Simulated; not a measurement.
# Tl3Pd3Gd3, a composed functional: a self-consistent calculation at fixed positions

Program: an electronic-structure code (development build), plane waves with its own PAW datasets. The cell is strained, with displaced atoms. It was generated, and needn't be a real material.

## Input

Lengths are in Å, energies in eV and positions fractional. Keys for the starting density, mixing and convergence are left out.

```yaml
crystal:
  lattice:
    - [3.933447, 7.031721, 0.12838]
    - [-3.973325, 7.054745, -0.053314]
    - [0.089069, 0.021246, 3.75951]
  atoms:
    - { symbol: Tl, position: [0.242963, 0.759623, 0.995992] }
    - { symbol: Tl, position: [0.762456, 0.996692, 0.98831] }
    - { symbol: Tl, position: [0.000141, 0.249716, 0.000862] }
    - { symbol: Pd, position: [0.004328, 0.997009, 0.500529] }
    - { symbol: Pd, position: [0.340408, 0.328571, 0.008108] }
    - { symbol: Pd, position: [0.669676, 0.659576, 0.999426] }
    - { symbol: Gd, position: [0.582783, 0.419164, 0.496241] }
    - { symbol: Gd, position: [0.415763, 0.99895, 0.498817] }
    - { symbol: Gd, position: [0.003508, 0.587698, 0.492084] }
kpoints:
  mp_grid: { grid: [3, 3, 5], shift: [0.5, 0.5, 0.0] }
magnetization:
  spin_polarized: false
scf:
  occupations: { method: fermi_dirac }
  lower_state_search: standard
hamiltonian:
  pseudopotentials: { kind: paw }
  xc: { exchange: r2scan, correlation: pbe }
basis:
  ecutwfc: 500
```

## Result

- Free energy: -83343.3620 eV per cell, -9260.3736 eV per atom (its zero depends on the PAW datasets)
- Energy extrapolated to zero smearing: -83343.1664 eV per cell
- Valence electrons: 147
- k-points at the start of the run: 23
- Spin: not polarised

Electrons near each atom are the smooth valence density's integral over a sphere (radii in Å: Tl 1.40, Pd 1.40, Gd 1.40). The spheres may overlap, only waves up to 11 Å⁻¹ are summed, and the values aren't ionic charges.

| Atom | Electrons |
|---|---|
| Tl 1 | 11.45 |
| Tl 2 | 11.43 |
| Tl 3 | 11.41 |
| Pd 4 | 17.52 |
| Pd 5 | 17.31 |
| Pd 6 | 17.31 |
| Gd 7 | 15.83 |
| Gd 8 | 15.82 |
| Gd 9 | 15.82 |

Long-wave Fourier components of the smooth valence density, as its integral over the cell times exp(-iG·r), in electrons:

| h k l | d, Å | Re | Im |
|---|---|---|---|
| 1 1 0 | 7.043 | 1.47 | -0.12 |
| 0 1 0 | 6.909 | 0.32 | 0.60 |
| 1 0 0 | 6.872 | 0.76 | -0.42 |
| 1 2 0 | 4.047 | 17.4 | -5.19 |
| 2 1 0 | 4.025 | 18.0 | 7.10 |
| 1 -1 0 | 3.950 | 18.3 | -9.56 |
| 0 0 1 | 3.756 | 2.01 | -0.81 |
| 2 2 0 | 3.521 | 13.5 | -0.41 |
| 0 2 0 | 3.454 | 15.6 | 0.47 |
| 2 0 0 | 3.436 | 16.1 | 0.20 |
| 1 0 1 | 3.362 | -9.51 | 1.19 |
| 0 1 -1 | 3.350 | -8.39 | -2.59 |
| 1 1 1 | 3.330 | -8.52 | 0.51 |
| 1 1 -1 | 3.299 | -9.02 | -1.20 |

This state isn't known to be the ground state.
